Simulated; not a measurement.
# Mn2P2Li2, r2SCAN0: a self-consistent calculation at fixed positions

Program: an electronic-structure code (development build), plane waves with its own PAW datasets. The cell is a known structure type with other elements put in, then strained and with its atoms displaced. It was generated, and needn't be a real material.

## Input

Lengths are in Å, energies in eV and positions fractional. Keys for the starting density, mixing and convergence are left out.

```yaml
crystal:
  lattice:
    - [4.08412, -0.004659, -0.006588]
    - [-0.004659, 4.072242, 0.000823]
    - [-0.00955, 0.001193, 5.937767]
  atoms:
    - { symbol: Mn, position: [0.00061, 0.997829, 0.995393], spin: 4.5 }
    - { symbol: Mn, position: [0.506842, 0.496683, 0.019773], spin: 4.5 }
    - { symbol: P, position: [0.009624, 0.50507, 0.762537] }
    - { symbol: P, position: [0.498993, 0.999503, 0.234067] }
    - { symbol: Li, position: [0.007043, 0.007395, 0.495123] }
    - { symbol: Li, position: [0.499984, 0.49091, 0.495567] }
kpoints:
  mp_grid: { grid: [5, 5, 3], shift: [0, 0, 0] }
magnetization:
  spin_polarized: true
scf:
  occupations: { method: fermi_dirac }
hamiltonian:
  pseudopotentials: { kind: paw }
  xc: r2scan0
basis:
  ecutwfc: 500
```

## Result

- Free energy: -9738.4465 eV per cell, -1623.0744 eV per atom (its zero depends on the PAW datasets)
- Energy extrapolated to zero smearing: -9738.4465 eV per cell
- Valence electrons: 46
- k-points at the start of the run: 38
- Spin: collinear
- Total spin moment of the cell: about 0.0 μB

Electrons near each atom are the smooth valence density's integral over a sphere (radii in Å: Mn 1.40, P 1.39, Li 1.40). The spheres may overlap, only waves up to 11 Å⁻¹ are summed, and the values aren't ionic charges. The spin moments are the program's own, from other spheres that don't overlap.

| Atom | Electrons | Spin moment, μB |
|---|---|---|
| Mn 1 | 14.24 | -4.18 |
| Mn 2 | 14.26 | 4.14 |
| P 3 | 4.75 | 0.01 |
| P 4 | 4.85 | 0.00 |
| Li 5 | 2.80 | 0.02 |
| Li 6 | 2.81 | -0.02 |

Long-wave Fourier components of the smooth valence density, as its integral over the cell times exp(-iG·r), in electrons:

| h k l | d, Å | Re | Im |
|---|---|---|---|
| 0 0 1 | 5.938 | 22.3 | -1.39 |
| 1 0 0 | 4.084 | -0.01 | 0.17 |
| 0 1 0 | 4.072 | 0.01 | -0.20 |
| 1 0 -1 | 3.370 | -0.14 | -5.84 |
| 1 0 1 | 3.360 | 0.23 | 6.81 |
| 0 1 1 | 3.359 | 0.02 | -2.83 |
| 0 1 -1 | 3.358 | 0.24 | 3.09 |
| 0 0 2 | 2.969 | 20.3 | -1.80 |
| 1 -1 0 | 2.887 | 20.4 | -0.88 |
| 1 1 0 | 2.880 | 20.4 | -0.04 |
| 1 -1 -1 | 2.599 | 15.2 | 0.32 |
| 1 -1 1 | 2.594 | 14.9 | -1.65 |
| 1 1 -1 | 2.594 | 15.2 | 0.94 |
| 1 1 1 | 2.590 | 14.9 | -1.03 |

This state isn't known to be the ground state.
